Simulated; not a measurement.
# C8Ir6Sc2, PBE: a self-consistent calculation at fixed positions

Program: an electronic-structure code (development build), plane waves with its own PAW datasets. The cell is a known structure type with other elements put in, then strained and with its atoms displaced. It was generated, and needn't be a real material.

## Input

Lengths are in Å, energies in eV and positions fractional. Keys for the starting density, mixing and convergence are left out.

```yaml
crystal:
  lattice:
    - [7.591669, 0.01249, -0.010282]
    - [-3.785018, 6.570567, 0.002293]
    - [-0.004672, -0.001494, 3.452485]
  atoms:
    - { symbol: C, position: [0.426725, 0.469327, 0.261706] }
    - { symbol: C, position: [0.930481, 0.391214, 0.76719] }
    - { symbol: C, position: [0.54418, 0.949309, 0.283731] }
    - { symbol: C, position: [0.577882, 0.538067, 0.77704] }
    - { symbol: C, position: [0.035803, 0.594614, 0.236942] }
    - { symbol: C, position: [0.485851, 0.059309, 0.717771] }
    - { symbol: Ir, position: [0.087233, 0.328818, 0.260823] }
    - { symbol: Ir, position: [0.735753, 0.083286, 0.680627] }
    - { symbol: Ir, position: [0.660384, 0.752514, 0.292625] }
    - { symbol: Ir, position: [0.91248, 0.677411, 0.7609] }
    - { symbol: Ir, position: [0.257801, 0.917022, 0.292557] }
    - { symbol: Ir, position: [0.322988, 0.25031, 0.740627] }
    - { symbol: Sc, position: [0.645519, 0.327339, 0.222201] }
    - { symbol: Sc, position: [0.318123, 0.649553, 0.740036] }
    - { symbol: C, position: [0.997372, 0.984963, 0.953105] }
    - { symbol: C, position: [0.996325, 0.006976, 0.556066] }
kpoints:
  mp_grid: { grid: [3, 3, 5], shift: [0.0, 0.5, 0.0] }
magnetization:
  spin_polarized: false
scf:
  occupations: { method: fermi_dirac }
  lower_state_search: "off"
hamiltonian:
  pseudopotentials: { kind: paw }
  xc: pbe
basis:
  ecutwfc: 420
```

## Result

- Free energy: -77875.5313 eV per cell, -4867.2207 eV per atom (its zero depends on the PAW datasets)
- Energy extrapolated to zero smearing: -77875.3880 eV per cell
- Valence electrons: 156
- k-points at the start of the run: 23
- Spin: not polarised

Electrons near each atom are the smooth valence density's integral over a sphere (radii in Å: C 1.06, Ir 1.40, Sc 1.40). The spheres may overlap, only waves up to 11 Å⁻¹ are summed, and the values aren't ionic charges.

| Atom | Electrons |
|---|---|
| C 1 | 3.90 |
| C 2 | 3.74 |
| C 3 | 4.10 |
| C 4 | 3.84 |
| C 5 | 3.72 |
| C 6 | 4.09 |
| Ir 7 | 16.17 |
| Ir 8 | 16.89 |
| Ir 9 | 16.44 |
| Ir 10 | 16.28 |
| Ir 11 | 16.26 |
| Ir 12 | 16.31 |
| Sc 13 | 9.91 |
| Sc 14 | 9.83 |
| C 15 | 4.08 |
| C 16 | 4.10 |

Long-wave Fourier components of the smooth valence density, as its integral over the cell times exp(-iG·r), in electrons:

| h k l | d, Å | Re | Im |
|---|---|---|---|
| 1 0 0 | 6.585 | -0.41 | -0.36 |
| 0 1 0 | 6.577 | 3.47 | -0.60 |
| 1 -1 0 | 6.566 | 3.92 | 0.93 |
| 1 1 0 | 3.802 | -14.9 | 2.79 |
| 2 -1 0 | 3.796 | -10.3 | -1.95 |
| 1 -2 0 | 3.791 | -16.8 | -1.17 |
| 0 0 1 | 3.453 | -10.8 | 1.40 |
| 2 0 0 | 3.292 | -12.6 | -3.44 |
| 0 2 0 | 3.288 | -14.5 | 0.01 |
| 2 -2 0 | 3.283 | -10.8 | -0.33 |
| 1 0 -1 | 3.061 | 6.92 | -3.98 |
| 1 -1 -1 | 3.058 | -3.32 | -7.81 |
| 0 1 -1 | 3.058 | -11.5 | -1.42 |
| 0 1 1 | 3.056 | -3.90 | -0.56 |

This state isn't known to be the ground state.
